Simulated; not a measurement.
# BeSe6AgGe, PBE: a self-consistent calculation at fixed positions

Program: an electronic-structure code (development build), plane waves with its own PAW datasets. The cell is a crystal's, with a point defect. It was generated, and needn't be a real material.

## Input

Lengths are in Å, energies in eV and positions fractional. Keys for the starting density, mixing and convergence are left out.

```yaml
crystal:
  lattice:
    - [6.372241, -0.016353, 0.058328]
    - [3.200333, -5.563245, 0.035653]
    - [1.96914, 0.002659, -6.63801]
  atoms:
    - { symbol: Be, position: [0.31795, 0.361554, 0.003258] }
    - { symbol: Se, position: [0.380883, 0.682151, 0.722977] }
    - { symbol: Se, position: [0.951068, 0.626295, 0.277248] }
    - { symbol: Ag, position: [0.649195, 0.679712, 0.016464] }
    - { symbol: Se, position: [0.719257, 0.018243, 0.7879] }
    - { symbol: Se, position: [0.250318, 0.021126, 0.242717] }
    - { symbol: Ge, position: [0.073893, 0.987946, 0.801406] }
    - { symbol: Se, position: [0.530442, 0.363289, 0.287879] }
    - { symbol: Se, position: [0.15341, 0.316166, 0.706844] }
kpoints:
  mp_grid: { grid: [4, 3, 3], shift: [0.5, 0.0, 0.5] }
magnetization:
  spin_polarized: false
scf:
  occupations: { method: methfessel_paxton, width: 0.0139 }
  lower_state_search: "off"
hamiltonian:
  pseudopotentials: { kind: paw }
  xc: pbe
basis:
  ecutwfc: 420
```

## Result

- Free energy: -44788.8986 eV per cell, -4976.5443 eV per atom (its zero depends on the PAW datasets)
- Energy extrapolated to zero smearing: -44788.8985 eV per cell
- Valence electrons: 131
- k-points at the start of the run: 18
- Spin: not polarised

Electrons near each atom are the smooth valence density's integral over a sphere (radii in Å: Be 1.31, Se 1.40, Ag 1.40, Ge 1.40). The spheres may overlap, only waves up to 11 Å⁻¹ are summed, and the values aren't ionic charges.

| Atom | Electrons |
|---|---|
| Be 1 | 1.33 |
| Se 2 | 15.35 |
| Se 3 | 14.62 |
| Ag 4 | 17.90 |
| Se 5 | 15.06 |
| Se 6 | 14.68 |
| Ge 7 | 13.68 |
| Se 8 | 14.60 |
| Se 9 | 14.84 |

Long-wave Fourier components of the smooth valence density, as its integral over the cell times exp(-iG·r), in electrons:

| h k l | d, Å | Re | Im |
|---|---|---|---|
| 0 0 1 | 6.656 | 14.4 | 9.67 |
| 0 1 0 | 5.555 | 1.64 | 10.8 |
| 1 1 0 | 5.377 | -2.39 | -10.7 |
| 1 0 0 | 5.352 | -4.79 | -7.62 |
| 1 1 1 | 4.784 | -5.62 | -0.40 |
| 1 0 1 | 4.772 | -0.41 | 22.0 |
| 0 1 -1 | 4.270 | 6.30 | -3.13 |
| 0 1 1 | 4.260 | 5.57 | 32.5 |
| 1 1 -1 | 3.763 | -1.91 | -23.9 |
| 1 0 -1 | 3.751 | -11.4 | 8.72 |
| 0 0 2 | 3.328 | -57.8 | 6.80 |
| 1 1 2 | 3.195 | -24.0 | -2.34 |
| 1 0 2 | 3.194 | -21.7 | 28.8 |
| 1 2 0 | 3.177 | 25.3 | -3.03 |

This state isn't known to be the ground state.
